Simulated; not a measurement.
# SnI4YGa6, r2SCAN: a self-consistent calculation at fixed positions

Program: an electronic-structure code (development build), plane waves with its own PAW datasets. The cell is a stack of two films. It was generated, and needn't be a real material.

## Input

Lengths are in Å, energies in eV and positions fractional. Keys for the starting density, mixing and convergence are left out.

```yaml
crystal:
  lattice:
    - [5.77828, -0.009593, -0.016963]
    - [0.011411, -6.749307, 0.089157]
    - [-0.029583, -0.130724, 9.877864]
  atoms:
    - { symbol: Sn, position: [0.605263, 0.149236, 0.303776] }
    - { symbol: I, position: [0.851063, 0.404579, 0.465376] }
    - { symbol: I, position: [0.369739, 0.385686, 0.152186] }
    - { symbol: I, position: [0.851685, 0.895081, 0.15835] }
    - { symbol: I, position: [0.353888, 0.895156, 0.466175] }
    - { symbol: "Y", position: [0.205748, 0.859477, 0.810647] }
    - { symbol: Ga, position: [0.412649, 0.370605, 0.803065] }
    - { symbol: Ga, position: [0.001108, 0.345468, 0.80449] }
    - { symbol: Ga, position: [0.689191, 0.21465, 0.688717] }
    - { symbol: Ga, position: [0.691492, 0.51141, 0.914335] }
    - { symbol: Ga, position: [0.706962, 0.219933, 0.908569] }
    - { symbol: Ga, position: [0.703027, 0.509554, 0.689277] }
kpoints:
  mp_grid: { grid: [3, 3, 2], shift: [0.0, 0.0, 0.0] }
magnetization:
  spin_polarized: false
scf:
  occupations: { method: fermi_dirac, width: 0.0389 }
  lower_state_search: "off"
hamiltonian:
  pseudopotentials: { kind: paw }
  xc: r2scan
basis:
  ecutwfc: 500
```

## Result

- Free energy: -62741.4573 eV per cell, -5228.4548 eV per atom (its zero depends on the PAW datasets)
- Energy extrapolated to zero smearing: -62741.4449 eV per cell
- Valence electrons: 171
- k-points at the start of the run: 10
- Spin: not polarised

Electrons near each atom are the smooth valence density's integral over a sphere (radii in Å: Sn 1.40, I 1.40, Y 1.40, Ga 1.40). The spheres may overlap, only waves up to 11 Å⁻¹ are summed, and the values aren't ionic charges.

| Atom | Electrons |
|---|---|
| Sn 1 | 12.40 |
| I 2 | 15.20 |
| I 3 | 15.18 |
| I 4 | 15.12 |
| I 5 | 15.12 |
| Y 6 | 8.53 |
| Ga 7 | 12.87 |
| Ga 8 | 12.66 |
| Ga 9 | 12.98 |
| Ga 10 | 12.91 |
| Ga 11 | 13.09 |
| Ga 12 | 13.05 |

Long-wave Fourier components of the smooth valence density, as its integral over the cell times exp(-iG·r), in electrons:

| h k l | d, Å | Re | Im |
|---|---|---|---|
| 0 0 1 | 9.875 | 6.07 | 23.2 |
| 0 1 0 | 6.747 | -20.9 | -43.1 |
| 1 0 0 | 5.778 | -21.6 | 37.9 |
| 0 1 1 | 5.641 | 7.97 | -35.5 |
| 0 1 -1 | 5.504 | -26.9 | 21.9 |
| 1 0 -1 | 5.000 | 11.2 | 1.53 |
| 1 0 1 | 4.974 | -10.2 | 5.32 |
| 0 0 2 | 4.938 | -23.1 | 16.7 |
| 1 1 0 | 4.396 | 26.8 | -0.52 |
| 1 -1 0 | 4.381 | -21.8 | -27.6 |
| 1 -1 -1 | 4.037 | 22.5 | 21.2 |
| 0 1 2 | 4.036 | 15.8 | 14.6 |
| 1 1 1 | 4.035 | 39.7 | 49.9 |
| 1 1 -1 | 3.998 | -24.4 | 12.6 |

This state isn't known to be the ground state.
